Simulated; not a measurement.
# C2NH5, ωPBEh: a self-consistent calculation at fixed positions

Program: an electronic-structure code (development build), plane waves with its own PAW datasets. The system is an isolated atom, molecule or cluster in a periodic box.

## Input

Lengths are in Å, energies in eV and positions fractional. Keys for the starting density, mixing and convergence are left out.

```yaml
crystal:
  lattice:
    - [12.611863, 0.0, 0.0]
    - [0.0, 14.098949, 0.0]
    - [0.0, 0.0, 12.337628]
  atoms:
    - { symbol: C, position: [0.507851304, 0.400189605, 0.504332402] }
    - { symbol: C, position: [0.505276871, 0.517936066, 0.513837293] }
    - { symbol: "N", position: [0.432661544, 0.554849526, 0.574262377] }
    - { symbol: H, position: [0.58351971, 0.382085087, 0.546345622] }
    - { symbol: H, position: [0.521300018, 0.38987092, 0.425737623] }
    - { symbol: H, position: [0.442958352, 0.372552044, 0.534939465] }
    - { symbol: H, position: [0.567156318, 0.563464522, 0.476688172] }
    - { symbol: H, position: [0.41648029, 0.627447956, 0.56590729] }
kpoints:
  mp_grid: { grid: [1, 1, 1], shift: [0, 0, 0] }
magnetization:
  spin_polarized: false
scf:
  occupations: { method: fermi_dirac, width: 0.0226 }
hamiltonian:
  pseudopotentials: { kind: paw }
  xc: wpbeh
basis:
  ecutwfc: 420
```

## Result

- Free energy: -965.2708 eV per cell, -120.6589 eV per atom (its zero depends on the PAW datasets)
- Valence electrons: 18
- k-points at the start of the run: 1
- Spin: not polarised

Electrons near each atom are the smooth valence density's integral over a sphere (radii in Å: C 1.06, N 1.02, H 0.66). The spheres may overlap, only waves up to 11 Å⁻¹ are summed, and the values aren't ionic charges.

| Atom | Electrons |
|---|---|
| C 1 | 4.68 |
| C 2 | 4.55 |
| N 3 | 5.33 |
| H 4 | 0.84 |
| H 5 | 1.01 |
| H 6 | 1.02 |
| H 7 | 0.85 |
| H 8 | 0.91 |

Long-wave Fourier components of the smooth valence density, as its integral over the cell times exp(-iG·r), in electrons:

| h k l | d, Å | Re | Im |
|---|---|---|---|
| 0 1 0 | 14.099 | -15.5 | -1.12 |
| 1 0 0 | 12.612 | -16.6 | -1.61 |
| 0 0 1 | 12.338 | -16.6 | 3.05 |
| 1 1 0 | 9.400 | 15.4 | 2.69 |
| 1 -1 0 | 9.400 | 13.2 | 0.26 |
| 0 1 1 | 9.285 | 13.4 | -1.49 |
| 0 1 -1 | 9.285 | 15.1 | 3.94 |
| 1 0 1 | 8.819 | 16.5 | -1.35 |
| 1 0 -1 | 8.819 | 14.2 | 4.01 |
| 1 1 1 | 7.477 | -14.4 | 0.33 |
| 1 1 -1 | 7.477 | -13.9 | -5.33 |
| 1 -1 1 | 7.477 | -14.1 | 2.04 |
| 1 -1 -1 | 7.477 | -10.4 | -1.87 |
| 0 2 0 | 7.050 | 9.26 | 0.85 |

This state isn't known to be the ground state.
